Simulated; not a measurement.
# ClLuO4Bi2, a composed functional: a self-consistent calculation at fixed positions

Program: an electronic-structure code (development build), plane waves with its own PAW datasets. The cell is strained, with displaced atoms. It was generated, and needn't be a real material.

## Input

Lengths are in Å, energies in eV and positions fractional. Keys for the starting density, mixing and convergence are left out.

```yaml
crystal:
  lattice:
    - [3.937542, -0.059789, 0.010193]
    - [-0.059789, 3.856419, -0.071712]
    - [0.023612, -0.166113, 8.983726]
  atoms:
    - { symbol: Cl, position: [0.975493, 0.981617, 0.494895] }
    - { symbol: Lu, position: [0.016477, 0.041348, 0.011637] }
    - { symbol: O, position: [0.520572, 0.990424, 0.846093] }
    - { symbol: O, position: [0.031862, 0.481857, 0.86187] }
    - { symbol: O, position: [0.506492, 0.017158, 0.135075] }
    - { symbol: O, position: [0.033581, 0.508455, 0.143577] }
    - { symbol: Bi, position: [0.466978, 0.43092, 0.690316] }
    - { symbol: Bi, position: [0.577235, 0.51185, 0.29057] }
kpoints:
  mp_grid: { grid: [3, 3, 1], shift: [0, 0, 0] }
magnetization:
  spin_polarized: false
scf:
  occupations: { method: fermi_dirac }
hamiltonian:
  pseudopotentials: { kind: paw }
  xc: { preset: r2scan0, exx: 0.112 }
basis:
  ecutwfc: 500
```

## Result

The hybrid ran on the mesh above. Its free energy and density were then corrected to a 5×5×2 mesh, by adding the change that an r2SCAN run showed between the two meshes.

- Free energy: -42923.0524 eV per cell, -5365.3815 eV per atom (its zero depends on the PAW datasets)
- Valence electrons: 86
- k-points at the start of the run: 5
- Spin: not polarised

Electrons near each atom are the smooth valence density's integral over a sphere (radii in Å: Cl 1.28, Lu 1.40, O 0.95, Bi 1.40). The spheres may overlap, only waves up to 11 Å⁻¹ are summed, and the values aren't ionic charges.

| Atom | Electrons |
|---|---|
| Cl 1 | 6.24 |
| Lu 2 | 23.00 |
| O 3 | 5.61 |
| O 4 | 5.64 |
| O 5 | 5.68 |
| O 6 | 5.72 |
| Bi 7 | 12.54 |
| Bi 8 | 12.56 |

Long-wave Fourier components of the smooth valence density, as its integral over the cell times exp(-iG·r), in electrons:

| h k l | d, Å | Re | Im |
|---|---|---|---|
| 0 0 1 | 8.979 | 23.4 | -2.06 |
| 0 0 2 | 4.489 | 3.56 | -4.88 |
| 1 0 0 | 3.936 | 5.69 | 0.01 |
| 0 1 0 | 3.853 | 4.94 | -8.33 |
| 1 0 1 | 3.611 | 25.3 | -6.27 |
| 1 0 -1 | 3.599 | 14.7 | -1.38 |
| 0 1 -1 | 3.589 | 15.2 | -4.61 |
| 0 1 1 | 3.494 | 22.7 | -4.31 |
| 0 0 3 | 2.993 | 9.45 | -2.86 |
| 0 1 -2 | 2.979 | 34.4 | -0.63 |
| 1 0 2 | 2.966 | 28.6 | -3.10 |
| 1 0 -2 | 2.953 | 35.4 | -2.96 |
| 0 1 2 | 2.872 | 27.2 | -3.58 |
| 1 -1 0 | 2.796 | 16.3 | 0.74 |

This state isn't known to be the ground state.
